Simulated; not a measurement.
# AgNFe3, r2SCAN: a self-consistent calculation at fixed positions

Program: an electronic-structure code (development build), plane waves with its own PAW datasets. The cell is a known structure type with other elements put in, then strained and with its atoms displaced. It was generated, and needn't be a real material.

## Input

Lengths are in Å, energies in eV and positions fractional. Keys for the starting density, mixing and convergence are left out.

```yaml
crystal:
  lattice:
    - [3.79433, -0.001054, 0.017909]
    - [-0.001054, 3.846521, 0.021121]
    - [0.017909, 0.021121, 3.761099]
  atoms:
    - { symbol: Ag, position: [0.005222, 0.037263, 0.982311] }
    - { symbol: "N", position: [0.484681, 0.504205, 0.464409] }
    - { symbol: Fe, position: [0.993747, 0.435932, 0.464045] }
    - { symbol: Fe, position: [0.498381, 0.02468, 0.479725] }
    - { symbol: Fe, position: [0.525691, 0.447711, 0.915455] }
kpoints:
  mp_grid: { grid: [5, 5, 5], shift: [0.5, 0.0, 0.0] }
magnetization:
  spin_polarized: false
scf:
  occupations: { method: fermi_dirac, width: 0.0678 }
  lower_state_search: "off"
hamiltonian:
  pseudopotentials: { kind: paw }
  xc: r2scan
basis:
  ecutwfc: 500
```

## Result

- Free energy: -21442.3825 eV per cell, -4288.4765 eV per atom (its zero depends on the PAW datasets)
- Energy extrapolated to zero smearing: -21442.3040 eV per cell
- Valence electrons: 72
- k-points at the start of the run: 63
- Spin: not polarised

Electrons near each atom are the smooth valence density's integral over a sphere (radii in Å: Ag 1.40, N 1.02, Fe 1.40). The spheres may overlap, only waves up to 11 Å⁻¹ are summed, and the values aren't ionic charges.

| Atom | Electrons |
|---|---|
| Ag 1 | 18.52 |
| N 2 | 5.31 |
| Fe 3 | 16.48 |
| Fe 4 | 16.42 |
| Fe 5 | 16.68 |

Long-wave Fourier components of the smooth valence density, as its integral over the cell times exp(-iG·r), in electrons:

| h k l | d, Å | Re | Im |
|---|---|---|---|
| 0 1 0 | 3.846 | -0.89 | -14.6 |
| 1 0 0 | 3.794 | -1.90 | 1.60 |
| 0 0 1 | 3.761 | -3.42 | 2.81 |
| 0 1 1 | 2.704 | 5.46 | -2.39 |
| 1 -1 0 | 2.702 | 3.19 | -0.32 |
| 1 1 0 | 2.700 | 4.46 | -4.10 |
| 1 0 1 | 2.684 | 4.65 | -3.40 |
| 0 1 -1 | 2.674 | 3.52 | 2.43 |
| 1 0 -1 | 2.658 | 6.23 | 5.56 |
| 1 1 1 | 2.209 | 30.4 | 9.28 |
| 1 -1 -1 | 2.196 | 28.4 | -11.5 |
| 1 -1 1 | 2.193 | 33.6 | 3.85 |
| 1 1 -1 | 2.179 | 32.4 | -6.83 |
| 0 2 0 | 1.923 | 28.6 | 4.50 |

This state isn't known to be the ground state.
